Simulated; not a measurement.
# Si4Ru6La2, PBE: a self-consistent calculation at fixed positions

Program: an electronic-structure code (development build), plane waves with its own PAW datasets. The cell is strained, with displaced atoms. It was generated, and needn't be a real material.

## Input

Lengths are in Å, energies in eV and positions fractional. Keys for the starting density, mixing and convergence are left out.

```yaml
crystal:
  lattice:
    - [2.889683, 4.858002, -0.021488]
    - [-2.864584, 4.843512, 0.051033]
    - [-0.09097, 0.021397, 7.036028]
  atoms:
    - { symbol: Si, position: [0.341156, 0.312084, 0.99475] }
    - { symbol: Si, position: [0.699224, 0.625475, 0.516638] }
    - { symbol: Si, position: [0.636836, 0.681403, 0.000592] }
    - { symbol: Si, position: [0.347633, 0.33084, 0.492211] }
    - { symbol: Ru, position: [0.485378, 0.500993, 0.262698] }
    - { symbol: Ru, position: [0.482916, 0.998013, 0.733543] }
    - { symbol: Ru, position: [0.008492, 0.451475, 0.242585] }
    - { symbol: Ru, position: [0.4867, 0.489385, 0.738836] }
    - { symbol: Ru, position: [0.479666, 0.02344, 0.243703] }
    - { symbol: Ru, position: [0.971431, 0.545988, 0.735445] }
    - { symbol: La, position: [0.005236, 0.963504, 0.00311] }
    - { symbol: La, position: [0.028762, 0.959302, 0.508986] }
kpoints:
  mp_grid: { grid: [4, 4, 3], shift: [0.0, 0.5, 0.0] }
magnetization:
  spin_polarized: false
scf:
  occupations: { method: fermi_dirac }
  lower_state_search: "off"
hamiltonian:
  pseudopotentials: { kind: paw }
  xc: pbe
basis:
  ecutwfc: 420
```

## Result

- Free energy: -50321.3290 eV per cell, -4193.4441 eV per atom (its zero depends on the PAW datasets)
- Energy extrapolated to zero smearing: -50321.1781 eV per cell
- Valence electrons: 134
- k-points at the start of the run: 24
- Spin: not polarised

Electrons near each atom are the smooth valence density's integral over a sphere (radii in Å: Si 1.40, Ru 1.40, La 1.40). The spheres may overlap, only waves up to 11 Å⁻¹ are summed, and the values aren't ionic charges.

| Atom | Electrons |
|---|---|
| Si 1 | 4.12 |
| Si 2 | 4.50 |
| Si 3 | 3.88 |
| Si 4 | 4.49 |
| Ru 5 | 15.54 |
| Ru 6 | 15.50 |
| Ru 7 | 15.40 |
| Ru 8 | 15.60 |
| Ru 9 | 15.53 |
| Ru 10 | 15.61 |
| La 11 | 8.26 |
| La 12 | 8.31 |

Long-wave Fourier components of the smooth valence density, as its integral over the cell times exp(-iG·r), in electrons:

| h k l | d, Å | Re | Im |
|---|---|---|---|
| 0 0 1 | 7.034 | -3.74 | 0.51 |
| 1 0 0 | 4.960 | -17.1 | -5.22 |
| 0 1 0 | 4.937 | -16.1 | 0.30 |
| 1 1 0 | 4.851 | -16.1 | 1.74 |
| 1 0 -1 | 4.090 | 4.87 | 0.50 |
| 0 1 1 | 4.090 | -5.94 | -0.21 |
| 1 0 1 | 4.018 | -1.82 | 0.45 |
| 1 1 1 | 4.005 | -3.95 | 0.11 |
| 0 1 -1 | 3.994 | 10.7 | -0.55 |
| 1 1 -1 | 3.982 | 2.34 | 0.29 |
| 0 0 2 | 3.517 | -48.8 | -6.93 |
| 0 1 2 | 2.899 | 23.7 | 2.77 |
| 1 0 -2 | 2.895 | 23.5 | 2.56 |
| 1 -1 0 | 2.876 | -6.44 | -6.42 |

This state isn't known to be the ground state.
